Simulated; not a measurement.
# TiO, r2SCAN: a self-consistent calculation at fixed positions

Program: an electronic-structure code (development build), plane waves with its own PAW datasets. The cell matches entry 1536851 of the Crystallography Open Database, at 0.916 times its volume per atom.

## Input

Lengths are in Å, energies in eV and positions fractional. Keys for the starting density, mixing and convergence are left out.

```yaml
crystal:
  lattice:
    - [0.0, 2.084554, 2.084554]
    - [2.084554, 0.0, 2.084554]
    - [2.084554, 2.084554, 0.0]
  atoms:
    - { symbol: Ti, position: [0.0, 0.0, 0.0] }
    - { symbol: O, position: [0.5, 0.5, 0.5] }
kpoints:
  mp_grid: { grid: [7, 7, 7], shift: [0.0, 0.0, 0.0] }
magnetization:
  spin_polarized: false
scf:
  occupations: { method: fermi_dirac, width: 0.0541 }
  lower_state_search: "off"
hamiltonian:
  pseudopotentials: { kind: paw }
  xc: r2scan
basis:
  ecutwfc: 500
```

## Result

- Free energy: -3075.3362 eV per cell, -1537.6681 eV per atom (its zero depends on the PAW datasets)
- Energy extrapolated to zero smearing: -3075.3346 eV per cell
- Valence electrons: 18
- k-points at the start of the run: 20
- Spin: not polarised

Electrons near each atom are the smooth valence density's integral over a sphere (radii in Å: Ti 1.40, O 0.95). The spheres may overlap, only waves up to 11 Å⁻¹ are summed, and the values aren't ionic charges.

| Atom | Electrons |
|---|---|
| Ti 1 | 11.72 |
| O 2 | 5.90 |

Long-wave Fourier components of the smooth valence density, as its integral over the cell times exp(-iG·r), in electrons:

| h k l | d, Å | Re | Im |
|---|---|---|---|
| 0 0 1 | 2.407 | 2.28 | 0.00 |
| 0 1 0 | 2.407 | 2.28 | 0.00 |
| 1 0 0 | 2.407 | 2.28 | 0.00 |
| 1 1 1 | 2.407 | 2.28 | 0.00 |
| 0 1 1 | 2.085 | 8.34 | 0.00 |
| 1 0 1 | 2.085 | 8.34 | 0.00 |
| 1 1 0 | 2.085 | 8.34 | 0.00 |
| 0 1 -1 | 1.474 | 4.65 | 0.00 |
| 1 0 -1 | 1.474 | 4.65 | 0.00 |
| 1 1 2 | 1.474 | 4.65 | 0.00 |
| 1 2 1 | 1.474 | 4.65 | 0.00 |
| 1 -1 0 | 1.474 | 4.65 | 0.00 |
| 2 1 1 | 1.474 | 4.65 | 0.00 |
| 0 1 2 | 1.257 | 0.74 | 0.00 |

This state isn't known to be the ground state.
